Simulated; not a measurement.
# As4Os2, HSE06: a self-consistent calculation at fixed positions

Program: an electronic-structure code (development build), plane waves with its own PAW datasets. The cell is a crystal's, with a point defect. It was generated, and needn't be a real material.

## Input

Lengths are in Å, energies in eV and positions fractional. Keys for the starting density, mixing and convergence are left out.

```yaml
crystal:
  lattice:
    - [5.406404, 0.019085, -0.003199]
    - [0.021831, 6.176301, 0.006559]
    - [-0.001781, 0.003192, 3.010034]
  atoms:
    - { symbol: As, position: [0.98308, 0.011278, 0.977814] }
    - { symbol: Os, position: [0.458832, 0.476475, 0.44368] }
    - { symbol: As, position: [0.161867, 0.354449, 0.961698] }
    - { symbol: As, position: [0.868833, 0.626189, 0.048068] }
    - { symbol: As, position: [0.666235, 0.127941, 0.465923] }
    - { symbol: Os, position: [0.329294, 0.88139, 0.531091] }
kpoints:
  mp_grid: { grid: [2, 2, 4], shift: [0, 0, 0] }
magnetization:
  spin_polarized: false
scf:
  occupations: { method: fermi_dirac, width: 0.0529 }
hamiltonian:
  pseudopotentials: { kind: paw }
  xc: hse06
basis:
  ecutwfc: 420
```

## Result

The hybrid ran on the mesh above. Its free energy and density were then corrected to a 4×3×6 mesh, by adding the change that a PBE run showed between the two meshes.

- Free energy: -42196.3899 eV per cell, -7032.7316 eV per atom (its zero depends on the PAW datasets)
- Valence electrons: 92
- k-points at the start of the run: 12
- Spin: not polarised

Electrons near each atom are the smooth valence density's integral over a sphere (radii in Å: As 1.40, Os 1.40). The spheres may overlap, only waves up to 11 Å⁻¹ are summed, and the values aren't ionic charges.

| Atom | Electrons |
|---|---|
| As 1 | 14.71 |
| Os 2 | 15.13 |
| As 3 | 14.75 |
| As 4 | 14.14 |
| As 5 | 14.54 |
| Os 6 | 14.89 |

Long-wave Fourier components of the smooth valence density, as the integral over the cell of the density times exp(-iG·r), in electrons:

| h k l | d, Å | Re | Im |
|---|---|---|---|
| 0 1 0 | 6.176 | 1.56 | -4.30 |
| 1 0 0 | 5.406 | 2.75 | -4.02 |
| 1 1 0 | 4.082 | 5.00 | 5.97 |
| 1 -1 0 | 4.054 | 5.35 | 1.67 |
| 0 2 0 | 3.088 | 16.7 | 0.14 |
| 0 0 1 | 3.010 | 1.94 | -2.76 |
| 0 1 1 | 2.708 | -6.32 | 5.32 |
| 0 1 -1 | 2.704 | -8.14 | -3.56 |
| 2 0 0 | 2.703 | 2.21 | 5.71 |
| 1 2 0 | 2.690 | 30.5 | -4.43 |
| 1 -2 0 | 2.673 | -29.8 | 4.33 |
| 1 0 -1 | 2.631 | 28.9 | -2.76 |
| 1 0 1 | 2.629 | 40.7 | 4.13 |
| 2 1 0 | 2.483 | -22.0 | -2.35 |

This state isn't known to be the ground state.
